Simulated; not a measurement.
# CrF6Mg, PBE +U: a self-consistent calculation at fixed positions

Program: an electronic-structure code (development build), plane waves with its own PAW datasets. The cell is strained, with displaced atoms. It was generated, and needn't be a real material.

## Input

Lengths are in Å, energies in eV and positions fractional. Keys for the starting density, mixing and convergence are left out.

```yaml
crystal:
  lattice:
    - [5.068931, 0.113912, -0.072352]
    - [-2.435814, 4.226414, 0.071453]
    - [-0.128029, -2.820523, 4.199306]
  atoms:
    - { symbol: Cr, position: [0.00175, 0.000595, 0.999911] }
    - { symbol: F, position: [0.236198, 0.894916, 0.760309] }
    - { symbol: F, position: [0.856092, 0.105918, 0.764035] }
    - { symbol: F, position: [0.651485, 0.515734, 0.757594] }
    - { symbol: F, position: [0.751351, 0.10583, 0.238352] }
    - { symbol: F, position: [0.140242, 0.88737, 0.246967] }
    - { symbol: F, position: [0.336436, 0.48155, 0.236346] }
    - { symbol: Mg, position: [0.503721, 0.001286, 0.500879] }
kpoints:
  mp_grid: { grid: [4, 5, 4], shift: [0.5, 0.5, 0.5] }
magnetization:
  spin_polarized: true
scf:
  occupations: { method: methfessel_paxton, width: 0.0449 }
hamiltonian:
  pseudopotentials: { kind: paw }
  xc: pbe
  hubbard:
    projectors: all-electron-ortho-atomic
    sites: [{ species: Cr, l: d, u_eff: 2.2 }]
basis:
  ecutwfc: 420
```

## Result

- Free energy: -10155.8188 eV per cell, -1269.4773 eV per atom (its zero depends on the PAW datasets)
- Energy extrapolated to zero smearing: -10155.8188 eV per cell
- Valence electrons: 66
- k-points at the start of the run: 40
- Spin: collinear
- Total spin moment of the cell: about 2.0 μB

Electrons near each atom are the smooth valence density's integral over a sphere (radii in Å: Cr 1.40, F 0.96, Mg 1.40). The spheres may overlap, only waves up to 11 Å⁻¹ are summed, and the values aren't ionic charges. The spin moments are the program's own, from other spheres that don't overlap.

| Atom | Electrons | Spin moment, μB |
|---|---|---|
| Cr 1 | 15.40 | 1.56 |
| F 2 | 6.75 | 0.01 |
| F 3 | 6.80 | 0.01 |
| F 4 | 6.77 | 0.01 |
| F 5 | 6.75 | 0.00 |
| F 6 | 6.78 | 0.00 |
| F 7 | 6.78 | 0.01 |
| Mg 8 | 10.48 | 0.00 |

Eigenvalues of the Hubbard occupation matrices (spin up; spin down):

- Cr 1 3d: 0.29 0.33 0.34 0.97 0.97; 0.15 0.15 0.20 0.28 0.29

Long-wave Fourier components of the smooth valence density, as its integral over the cell times exp(-iG·r), in electrons:

| h k l | d, Å | Re | Im |
|---|---|---|---|
| 0 0 1 | 4.221 | 5.17 | 0.02 |
| 1 0 0 | 4.175 | 4.32 | -0.06 |
| 1 -1 0 | 4.091 | 3.33 | -0.03 |
| 0 1 -1 | 4.033 | 4.17 | -0.46 |
| 1 0 -1 | 3.669 | 25.0 | -0.04 |
| 0 1 0 | 3.575 | 24.2 | -0.03 |
| 1 -1 1 | 3.488 | 24.2 | 1.20 |
| 1 -1 -1 | 2.586 | 9.03 | -0.29 |
| 1 0 1 | 2.559 | 8.64 | -0.17 |
| 1 1 -1 | 2.536 | 1.69 | -0.59 |
| 2 -1 0 | 2.532 | 1.51 | -0.90 |
| 0 1 -2 | 2.524 | 9.45 | -0.99 |
| 1 -2 1 | 2.438 | 1.61 | 0.23 |
| 1 0 -2 | 2.217 | 0.51 | -0.46 |

This state isn't known to be the ground state.
